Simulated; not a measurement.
# Ru8Mo4, r2SCAN: a self-consistent calculation at fixed positions

Program: an electronic-structure code (development build), plane waves with its own PAW datasets. The cell is a known structure type with other elements put in, at an estimated volume. It was generated, and needn't be a real material.

## Input

Lengths are in Å, energies in eV and positions fractional. Keys for the starting density, mixing and convergence are left out.

```yaml
crystal:
  lattice:
    - [5.710045, 0.0, 0.0]
    - [-2.855022, 4.945044, 0.0]
    - [0.0, 0.0, 9.251503]
  atoms:
    - { symbol: Ru, position: [0.8304, 0.6608, 0.25] }
    - { symbol: Ru, position: [0.1696, 0.8304, 0.75] }
    - { symbol: Ru, position: [0.3392, 0.1696, 0.25] }
    - { symbol: Ru, position: [0.1696, 0.3392, 0.75] }
    - { symbol: Ru, position: [0.8304, 0.1696, 0.25] }
    - { symbol: Ru, position: [0.6608, 0.8304, 0.75] }
    - { symbol: Mo, position: [0.3333, 0.6667, 0.06146] }
    - { symbol: Mo, position: [0.6666, 0.3333, 0.56146] }
    - { symbol: Mo, position: [0.3333, 0.6667, 0.43854] }
    - { symbol: Mo, position: [0.6667, 0.3334, 0.93854] }
    - { symbol: Ru, position: [0.0, 0.0, 0.0] }
    - { symbol: Ru, position: [0.0, 0.0, 0.5] }
kpoints:
  mp_grid: { grid: [4, 4, 2], shift: [0.0, 0.0, 0.5] }
magnetization:
  spin_polarized: false
scf:
  occupations: { method: fermi_dirac }
  lower_state_search: "off"
hamiltonian:
  pseudopotentials: { kind: paw }
  xc: r2scan
basis:
  ecutwfc: 500
```

## Result

- Free energy: -66975.1991 eV per cell, -5581.2666 eV per atom (its zero depends on the PAW datasets)
- Energy extrapolated to zero smearing: -66974.8067 eV per cell
- Valence electrons: 184
- k-points at the start of the run: 10
- Spin: not polarised

Electrons near each atom are the smooth valence density's integral over a sphere (radii in Å: Ru 1.40, Mo 1.40). The spheres may overlap, only waves up to 11 Å⁻¹ are summed, and the values aren't ionic charges.

| Atom | Electrons |
|---|---|
| Ru 1 | 14.70 |
| Ru 2 | 14.70 |
| Ru 3 | 14.70 |
| Ru 4 | 14.70 |
| Ru 5 | 14.70 |
| Ru 6 | 14.70 |
| Mo 7 | 11.89 |
| Mo 8 | 11.89 |
| Mo 9 | 11.89 |
| Mo 10 | 11.89 |
| Ru 11 | 14.68 |
| Ru 12 | 14.68 |

Long-wave Fourier components of the smooth valence density, as its integral over the cell times exp(-iG·r), in electrons:

| h k l | d, Å | Re | Im |
|---|---|---|---|
| 1 0 0 | 4.945 | 15.7 | 0.00 |
| 0 1 0 | 4.945 | 15.7 | 0.00 |
| 1 -1 0 | 4.945 | 15.7 | -0.01 |
| 0 0 2 | 4.626 | -20.6 | 0.00 |
| 1 0 1 | 4.361 | 9.05 | 0.00 |
| 1 0 -1 | 4.361 | -9.04 | 0.01 |
| 0 1 1 | 4.361 | -9.05 | 0.00 |
| 0 1 -1 | 4.361 | 9.04 | 0.01 |
| 1 -1 1 | 4.361 | -9.05 | 0.00 |
| 1 -1 -1 | 4.361 | 9.05 | 0.00 |
| 1 0 2 | 3.378 | -0.19 | 0.00 |
| 1 0 -2 | 3.378 | -0.18 | -0.01 |
| 0 1 2 | 3.378 | -0.19 | 0.00 |
| 0 1 -2 | 3.378 | -0.18 | 0.01 |

This state isn't known to be the ground state.
